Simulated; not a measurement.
# Ge2Ru2Eu, PBE +U: a self-consistent calculation at fixed positions

Program: an electronic-structure code (development build), plane waves with its own PAW datasets. The cell is a known structure type with other elements put in, at an estimated volume. It was generated, and needn't be a real material.

## Input

Lengths are in Å, energies in eV and positions fractional. Keys for the starting density, mixing and convergence are left out.

```yaml
crystal:
  lattice:
    - [0.0, 4.41913488, 0.0]
    - [4.41913488, 0.0, 0.0]
    - [2.20956795, 2.20956795, -5.13252697]
  atoms:
    - { symbol: Ge, position: [0.375, 0.375, 0.25] }
    - { symbol: Ge, position: [0.625, 0.625, 0.75] }
    - { symbol: Ru, position: [0.75, 0.25, 0.5] }
    - { symbol: Ru, position: [0.25, 0.75, 0.5] }
    - { symbol: Eu, position: [0.0, 0.0, 0.0] }
kpoints:
  mp_grid: { grid: [5, 5, 4], shift: [0.0, 0.0, 0.0] }
magnetization:
  spin_polarized: true
scf:
  occupations: { method: fermi_dirac }
hamiltonian:
  pseudopotentials: { kind: paw }
  xc: pbe
  hubbard:
    projectors: all-electron-ortho-atomic
    sites: [{ species: Eu, l: f, u_eff: 6.28 }]
basis:
  ecutwfc: 420
```

## Result

- Free energy: -29115.7078 eV per cell, -5823.1416 eV per atom (its zero depends on the PAW datasets)
- Energy extrapolated to zero smearing: -29115.6551 eV per cell
- Valence electrons: 77
- k-points at the start of the run: 33
- Spin: collinear
- Total spin moment of the cell: about 7.1 μB

Electrons near each atom are the smooth valence density's integral over a sphere (radii in Å: Ge 1.40, Ru 1.40, Eu 1.40). The spheres may overlap, only waves up to 11 Å⁻¹ are summed, and the values aren't ionic charges. The spin moments are the program's own, from other spheres that don't overlap.

| Atom | Electrons | Spin moment, μB |
|---|---|---|
| Ge 1 | 13.16 | 0.00 |
| Ge 2 | 13.16 | 0.00 |
| Ru 3 | 15.06 | -0.03 |
| Ru 4 | 15.06 | -0.03 |
| Eu 5 | 14.85 | 6.95 |

Eigenvalues of the Hubbard occupation matrices (spin up; spin down):

- Eu 5 4f: 0.98 0.99 0.99 0.99 0.99 0.99 0.99; 0.00 0.00 0.00 0.00 0.00 0.00 0.00

Long-wave Fourier components of the smooth valence density, as its integral over the cell times exp(-iG·r), in electrons:

| h k l | d, Å | Re | Im |
|---|---|---|---|
| 0 0 1 | 5.133 | -13.2 | 0.00 |
| 0 1 0 | 4.059 | -3.66 | 0.00 |
| 0 1 1 | 4.059 | -3.66 | 0.00 |
| 1 0 0 | 4.059 | -3.66 | 0.00 |
| 1 0 1 | 4.059 | -3.66 | 0.00 |
| 1 1 1 | 3.125 | 9.87 | 0.00 |
| 1 -1 0 | 3.125 | 9.87 | 0.00 |
| 0 1 2 | 2.705 | 21.7 | 0.00 |
| 0 1 -1 | 2.705 | 21.7 | 0.00 |
| 1 0 2 | 2.705 | 21.7 | 0.00 |
| 1 0 -1 | 2.705 | 21.7 | 0.00 |
| 1 1 0 | 2.669 | 25.9 | 0.00 |
| 1 1 2 | 2.669 | 25.9 | 0.00 |
| 1 -1 1 | 2.669 | 25.9 | 0.00 |

This state isn't known to be the ground state.
